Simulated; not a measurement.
# TbSi2Co2, r2SCAN: a self-consistent calculation at fixed positions

Program: an electronic-structure code (development build), plane waves with its own PAW datasets. The cell is a known structure type with other elements put in, then strained and with its atoms displaced. It was generated, and needn't be a real material.

## Input

Lengths are in Å, energies in eV and positions fractional. Keys for the starting density, mixing and convergence are left out.

```yaml
crystal:
  lattice:
    - [0.053316, 3.893694, -0.071753]
    - [4.049292, 0.053316, 0.040275]
    - [2.000785, 2.063508, -4.731706]
  atoms:
    - { symbol: Tb, position: [0.004584, 0.994586, 0.000106] }
    - { symbol: Si, position: [0.378357, 0.383635, 0.239202] }
    - { symbol: Si, position: [0.621309, 0.619236, 0.760626] }
    - { symbol: Co, position: [0.748177, 0.24179, 0.502025] }
    - { symbol: Co, position: [0.258551, 0.755509, 0.484638] }
kpoints:
  mp_grid: { grid: [5, 5, 4], shift: [0.5, 0.5, 0.5] }
magnetization:
  spin_polarized: false
scf:
  occupations: { method: fermi_dirac }
  lower_state_search: standard
hamiltonian:
  pseudopotentials: { kind: paw }
  xc: r2scan
basis:
  ecutwfc: 500
```

## Result

- Free energy: -21495.6751 eV per cell, -4299.1350 eV per atom (its zero depends on the PAW datasets)
- Energy extrapolated to zero smearing: -21495.6065 eV per cell
- Valence electrons: 61
- k-points at the start of the run: 50
- Spin: not polarised

Electrons near each atom are the smooth valence density's integral over a sphere (radii in Å: Tb 1.40, Si 1.40, Co 1.39). The spheres may overlap, only waves up to 11 Å⁻¹ are summed, and the values aren't ionic charges.

| Atom | Electrons |
|---|---|
| Tb 1 | 16.86 |
| Si 2 | 3.88 |
| Si 3 | 3.81 |
| Co 4 | 16.98 |
| Co 5 | 16.98 |

Long-wave Fourier components of the smooth valence density, as its integral over the cell times exp(-iG·r), in electrons:

| h k l | d, Å | Re | Im |
|---|---|---|---|
| 0 0 1 | 4.713 | -14.4 | -1.27 |
| 0 1 0 | 3.748 | 12.0 | 0.50 |
| 0 1 1 | 3.691 | 11.1 | 0.49 |
| 1 0 1 | 3.645 | 10.1 | -0.41 |
| 1 0 0 | 3.549 | 9.76 | -0.36 |
| 1 1 1 | 2.844 | -11.7 | -0.69 |
| 1 -1 0 | 2.767 | -11.7 | 0.07 |
| 0 1 -1 | 2.508 | 8.36 | 0.41 |
| 1 0 2 | 2.491 | 12.2 | -0.18 |
| 0 1 2 | 2.457 | 8.83 | 0.17 |
| 1 1 2 | 2.449 | 32.0 | 1.63 |
| 1 -1 1 | 2.431 | 31.8 | -0.34 |
| 1 1 0 | 2.421 | 31.7 | -0.23 |
| 1 0 -1 | 2.400 | 11.9 | -0.39 |

This state isn't known to be the ground state.
